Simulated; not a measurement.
# BiNb3, HSE06: a self-consistent calculation at fixed positions

Program: an electronic-structure code (development build), plane waves with its own PAW datasets. The cell is a known structure type with other elements put in, at an estimated volume. It was generated, and needn't be a real material.

## Input

Lengths are in Å, energies in eV and positions fractional. Keys for the starting density, mixing and convergence are left out.

```yaml
crystal:
  lattice:
    - [0.0, 3.08896003, 3.08896003]
    - [3.08896003, 0.0, 3.08896003]
    - [3.08896003, 3.08896003, 0.0]
  atoms:
    - { symbol: Bi, position: [0.0, 0.0, 0.0], spin: 0.0 }
    - { symbol: Nb, position: [0.5, 0.5, 0.5], spin: 1.0 }
    - { symbol: Nb, position: [0.25, 0.25, 0.25], spin: 1.0 }
    - { symbol: Nb, position: [0.75, 0.75, 0.75], spin: 1.0 }
kpoints:
  mp_grid: { grid: [3, 3, 3], shift: [0, 0, 0] }
magnetization:
  spin_polarized: true
scf:
  occupations: { method: fermi_dirac, width: 0.058 }
hamiltonian:
  pseudopotentials: { kind: paw }
  xc: hse06
basis:
  ecutwfc: 420
```

## Result

The hybrid ran on the mesh above. Its free energy and density were then corrected to a 5×5×5 mesh, by adding the change that a PBE run showed between the two meshes.

- Free energy: -26059.0374 eV per cell, -6514.7594 eV per atom (its zero depends on the PAW datasets)
- Valence electrons: 54
- k-points at the start of the run: 4
- Spin: collinear
- Total spin moment of the cell: about 0.2 μB

Electrons near each atom are the smooth valence density's integral over a sphere (radii in Å: Bi 1.40, Nb 1.40). The spheres may overlap, only waves up to 11 Å⁻¹ are summed, and the values aren't ionic charges. The spin moments are the program's own, from other spheres that don't overlap.

| Atom | Electrons | Spin moment, μB |
|---|---|---|
| Bi 1 | 13.68 | 0.00 |
| Nb 2 | 12.13 | -0.01 |
| Nb 3 | 12.14 | 0.08 |
| Nb 4 | 12.14 | 0.08 |

Long-wave Fourier components of the smooth valence density, as the integral over the cell of the density times exp(-iG·r), in electrons:

| h k l | d, Å | Re | Im |
|---|---|---|---|
| 0 1 0 | 3.567 | 1.14 | 0.00 |
| 1 0 0 | 3.567 | 1.14 | 0.00 |
| 1 1 1 | 3.567 | 1.14 | 0.00 |
| 0 0 1 | 3.567 | 1.14 | 0.00 |
| 0 1 1 | 3.089 | 1.01 | 0.00 |
| 1 0 1 | 3.089 | 1.01 | 0.00 |
| 1 1 0 | 3.089 | 1.01 | 0.00 |
| 0 1 -1 | 2.184 | 18.2 | 0.00 |
| 1 0 -1 | 2.184 | 18.2 | 0.00 |
| 1 1 2 | 2.184 | 18.2 | 0.00 |
| 1 2 1 | 2.184 | 18.2 | 0.00 |
| 1 -1 0 | 2.184 | 18.2 | 0.00 |
| 2 1 1 | 2.184 | 18.2 | 0.00 |
| 0 1 2 | 1.863 | 0.62 | 0.00 |

This state isn't known to be the ground state. The atoms' spin moments are those before the correction to the finer mesh.
